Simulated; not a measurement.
# Sr2Re2I2, PBE: a self-consistent calculation at fixed positions

Program: an electronic-structure code (development build), plane waves with its own PAW datasets. The cell is a known structure type with other elements put in, then strained and with its atoms displaced. It was generated, and needn't be a real material.

## Input

Lengths are in Å, energies in eV and positions fractional. Keys for the starting density, mixing and convergence are left out.

```yaml
crystal:
  lattice:
    - [4.478667, 0.023875, 0.04909]
    - [0.023875, 4.50666, -0.013488]
    - [0.094901, -0.026075, 8.793713]
  atoms:
    - { symbol: Sr, position: [0.951456, 0.504478, 0.225299] }
    - { symbol: Sr, position: [0.467467, 0.988534, 0.807925] }
    - { symbol: Re, position: [0.031752, 0.04891, 0.01914] }
    - { symbol: Re, position: [0.407423, 0.468412, 0.983793] }
    - { symbol: I, position: [0.992847, 0.59156, 0.699019] }
    - { symbol: I, position: [0.477207, 0.128169, 0.298497] }
kpoints:
  mp_grid: { grid: [4, 4, 2], shift: [0.5, 0.0, 0.0] }
magnetization:
  spin_polarized: false
scf:
  occupations: { method: fermi_dirac, width: 0.0506 }
  lower_state_search: "off"
hamiltonian:
  pseudopotentials: { kind: paw }
  xc: pbe
basis:
  ecutwfc: 420
```

## Result

- Free energy: -43844.5702 eV per cell, -7307.4284 eV per atom (its zero depends on the PAW datasets)
- Energy extrapolated to zero smearing: -43844.5441 eV per cell
- Valence electrons: 84
- k-points at the start of the run: 16
- Spin: not polarised

Electrons near each atom are the smooth valence density's integral over a sphere (radii in Å: Sr 1.40, Re 1.40, I 1.40). The spheres may overlap, only waves up to 11 Å⁻¹ are summed, and the values aren't ionic charges.

| Atom | Electrons |
|---|---|
| Sr 1 | 8.36 |
| Sr 2 | 8.46 |
| Re 3 | 13.57 |
| Re 4 | 13.56 |
| I 5 | 15.13 |
| I 6 | 15.18 |

Long-wave Fourier components of the smooth valence density, as its integral over the cell times exp(-iG·r), in electrons:

| h k l | d, Å | Re | Im |
|---|---|---|---|
| 0 0 1 | 8.792 | 22.5 | -0.79 |
| 0 1 0 | 4.506 | -2.23 | -7.45 |
| 1 0 0 | 4.478 | 1.63 | -9.19 |
| 0 0 2 | 4.396 | -10.6 | 1.65 |
| 1 0 1 | 4.026 | 1.21 | 2.12 |
| 0 1 -1 | 4.020 | 17.1 | 3.83 |
| 0 1 1 | 4.000 | -13.8 | -13.0 |
| 1 0 -1 | 3.955 | -1.05 | -17.5 |
| 1 1 0 | 3.193 | -13.2 | 11.0 |
| 1 0 2 | 3.172 | 3.23 | -27.0 |
| 1 -1 0 | 3.159 | -7.70 | -12.8 |
| 0 1 -2 | 3.156 | -5.64 | -13.8 |
| 0 1 2 | 3.137 | 9.22 | 7.66 |
| 1 0 -2 | 3.103 | -2.37 | 14.0 |

This state isn't known to be the ground state.
